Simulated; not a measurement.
# Pb2Sb2O4Cl2, PBE: a self-consistent calculation at fixed positions

Program: an electronic-structure code (development build), plane waves with its own PAW datasets. The cell matches entry 9010005 of the Crystallography Open Database, at 0.971 times its volume per atom.

## Input

Lengths are in Å, energies in eV and positions fractional. Keys for the starting density, mixing and convergence are left out.

```yaml
crystal:
  lattice:
    - [5.54741, 0.0, 0.0]
    - [2.773705, -6.061756, 0.0]
    - [0.0, 0.0, -5.393948]
  atoms:
    - { symbol: Pb, position: [0.3812, 0.2376, 0.75] }
    - { symbol: Pb, position: [0.6188, 0.7624, 0.25] }
    - { symbol: Sb, position: [0.0795, 0.841, 0.75] }
    - { symbol: Sb, position: [0.9205, 0.159, 0.25] }
    - { symbol: O, position: [0.2183, 0.0, 0.0] }
    - { symbol: O, position: [0.7817, 0.0, 0.5] }
    - { symbol: O, position: [0.7817, 0.0, 0.0] }
    - { symbol: O, position: [0.2183, 0.0, 0.5] }
    - { symbol: Cl, position: [0.7458, 0.5084, 0.75] }
    - { symbol: Cl, position: [0.2542, 0.4916, 0.25] }
kpoints:
  mp_grid: { grid: [4, 3, 4], shift: [0.0, 0.0, 0.5] }
magnetization:
  spin_polarized: false
scf:
  occupations: { method: gaussian, width: 0.0535 }
  lower_state_search: "off"
hamiltonian:
  pseudopotentials: { kind: paw }
  xc: pbe
basis:
  ecutwfc: 420
```

## Result

- Free energy: -41213.0411 eV per cell, -4121.3041 eV per atom (its zero depends on the PAW datasets)
- Energy extrapolated to zero smearing: -41213.0411 eV per cell
- Valence electrons: 96
- k-points at the start of the run: 14
- Spin: not polarised

Electrons near each atom are the smooth valence density's integral over a sphere (radii in Å: Pb 1.40, Sb 1.40, O 0.95, Cl 1.28). The spheres may overlap, only waves up to 11 Å⁻¹ are summed, and the values aren't ionic charges.

| Atom | Electrons |
|---|---|
| Pb 1 | 11.81 |
| Pb 2 | 11.81 |
| Sb 3 | 13.39 |
| Sb 4 | 13.39 |
| O 5 | 5.74 |
| O 6 | 5.74 |
| O 7 | 5.74 |
| O 8 | 5.74 |
| Cl 9 | 6.20 |
| Cl 10 | 6.20 |

Long-wave Fourier components of the smooth valence density, as its integral over the cell times exp(-iG·r), in electrons:

| h k l | d, Å | Re | Im |
|---|---|---|---|
| 0 1 0 | 6.062 | 26.0 | 0.00 |
| 1 0 0 | 5.044 | 9.14 | 0.00 |
| 1 1 0 | 5.044 | 9.14 | 0.00 |
| 0 1 1 | 4.030 | 0.33 | 0.00 |
| 0 1 -1 | 4.030 | -0.33 | 0.00 |
| 1 0 1 | 3.684 | 13.0 | 0.00 |
| 1 0 -1 | 3.684 | -13.0 | 0.00 |
| 1 1 1 | 3.684 | -13.0 | 0.00 |
| 1 1 -1 | 3.684 | 13.0 | 0.00 |
| 1 2 0 | 3.266 | 15.5 | 0.00 |
| 1 -1 0 | 3.266 | 15.5 | 0.00 |
| 0 2 0 | 3.031 | 2.87 | 0.00 |
| 1 2 1 | 2.794 | -33.7 | 0.00 |
| 1 2 -1 | 2.794 | 33.7 | 0.00 |

This state isn't known to be the ground state.
